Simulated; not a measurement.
# O3BaZr, r2SCAN: a self-consistent calculation at fixed positions

Program: an electronic-structure code (development build), plane waves with its own PAW datasets. The cell matches entry 1538369 of the Crystallography Open Database, at 0.982 times its volume per atom.

## Input

Lengths are in Å, energies in eV and positions fractional. Keys for the starting density, mixing and convergence are left out.

```yaml
crystal:
  lattice:
    - [4.155834, 0.0, 0.0]
    - [0.0, 4.155834, 0.0]
    - [0.0, 0.0, 4.155834]
  atoms:
    - { symbol: O, position: [0.0, 0.5, 0.5] }
    - { symbol: O, position: [0.5, 0.0, 0.5] }
    - { symbol: O, position: [0.5, 0.5, 0.0] }
    - { symbol: Ba, position: [0.0, 0.0, 0.0] }
    - { symbol: Zr, position: [0.5, 0.5, 0.5] }
kpoints:
  mp_grid: { grid: [4, 4, 4], shift: [0.0, 0.0, 0.0] }
magnetization:
  spin_polarized: false
scf:
  occupations: { method: fermi_dirac, width: 0.0123 }
  lower_state_search: "off"
hamiltonian:
  pseudopotentials: { kind: paw }
  xc: r2scan
basis:
  ecutwfc: 500
```

## Result

- Free energy: -11875.3660 eV per cell, -2375.0732 eV per atom (its zero depends on the PAW datasets)
- Energy extrapolated to zero smearing: -11875.3660 eV per cell
- Valence electrons: 40
- k-points at the start of the run: 10
- Spin: not polarised

Electrons near each atom are the smooth valence density's integral over a sphere (radii in Å: O 0.95, Ba 1.40, Zr 1.40). The spheres may overlap, only waves up to 11 Å⁻¹ are summed, and the values aren't ionic charges.

| Atom | Electrons |
|---|---|
| O 1 | 5.79 |
| O 2 | 5.79 |
| O 3 | 5.79 |
| Ba 4 | 7.37 |
| Zr 5 | 10.51 |

Long-wave Fourier components of the smooth valence density, as its integral over the cell times exp(-iG·r), in electrons:

| h k l | d, Å | Re | Im |
|---|---|---|---|
| 0 0 1 | 4.156 | -7.71 | 0.00 |
| 0 1 0 | 4.156 | -7.71 | 0.00 |
| 1 0 0 | 4.156 | -7.71 | 0.00 |
| 0 1 1 | 2.939 | 4.48 | 0.00 |
| 0 1 -1 | 2.939 | 4.48 | 0.00 |
| 1 0 1 | 2.939 | 4.48 | 0.00 |
| 1 0 -1 | 2.939 | 4.48 | 0.00 |
| 1 1 0 | 2.939 | 4.48 | 0.00 |
| 1 -1 0 | 2.939 | 4.48 | 0.00 |
| 1 1 1 | 2.399 | 9.10 | 0.00 |
| 1 1 -1 | 2.399 | 9.10 | 0.00 |
| 1 -1 1 | 2.399 | 9.10 | 0.00 |
| 1 -1 -1 | 2.399 | 9.10 | 0.00 |
| 0 0 2 | 2.078 | 14.3 | 0.00 |

This state isn't known to be the ground state.
